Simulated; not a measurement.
# IrTi, r2SCAN: a self-consistent calculation at fixed positions

Program: an electronic-structure code (development build), plane waves with its own PAW datasets. The cell is a known structure type with other elements put in, at an estimated volume. It was generated, and needn't be a real material.

## Input

Lengths are in Å, energies in eV and positions fractional. Keys for the starting density, mixing and convergence are left out.

```yaml
crystal:
  lattice:
    - [3.05759, 0.0, 0.0]
    - [0.0, 3.05759, 0.0]
    - [0.0, 0.0, 3.05759]
  atoms:
    - { symbol: Ir, position: [0.0, 0.0, 0.0] }
    - { symbol: Ti, position: [0.5, 0.5, 0.5] }
kpoints:
  mp_grid: { grid: [6, 6, 6], shift: [0.0, 0.0, 0.0] }
magnetization:
  spin_polarized: false
scf:
  occupations: { method: methfessel_paxton, width: 0.0714 }
  lower_state_search: "off"
hamiltonian:
  pseudopotentials: { kind: paw }
  xc: r2scan
basis:
  ecutwfc: 500
```

## Result

- Free energy: -14454.7159 eV per cell, -7227.3580 eV per atom (its zero depends on the PAW datasets)
- Energy extrapolated to zero smearing: -14454.7155 eV per cell
- Valence electrons: 29
- k-points at the start of the run: 20
- Spin: not polarised

Electrons near each atom are the smooth valence density's integral over a sphere (radii in Å: Ir 1.40, Ti 1.40). The spheres may overlap, only waves up to 11 Å⁻¹ are summed, and the values aren't ionic charges.

| Atom | Electrons |
|---|---|
| Ir 1 | 16.24 |
| Ti 2 | 11.30 |

Long-wave Fourier components of the smooth valence density, as its integral over the cell times exp(-iG·r), in electrons:

| h k l | d, Å | Re | Im |
|---|---|---|---|
| 0 0 1 | 3.058 | 2.78 | 0.00 |
| 0 1 0 | 3.058 | 2.78 | 0.00 |
| 1 0 0 | 3.058 | 2.78 | 0.00 |
| 0 1 1 | 2.162 | 11.7 | 0.00 |
| 0 1 -1 | 2.162 | 11.7 | 0.00 |
| 1 0 1 | 2.162 | 11.7 | 0.00 |
| 1 0 -1 | 2.162 | 11.7 | 0.00 |
| 1 1 0 | 2.162 | 11.7 | 0.00 |
| 1 -1 0 | 2.162 | 11.7 | 0.00 |
| 1 1 1 | 1.765 | 0.35 | 0.00 |
| 1 1 -1 | 1.765 | 0.35 | 0.00 |
| 1 -1 1 | 1.765 | 0.35 | 0.00 |
| 1 -1 -1 | 1.765 | 0.35 | 0.00 |
| 0 0 2 | 1.529 | 6.13 | 0.00 |

This state isn't known to be the ground state.
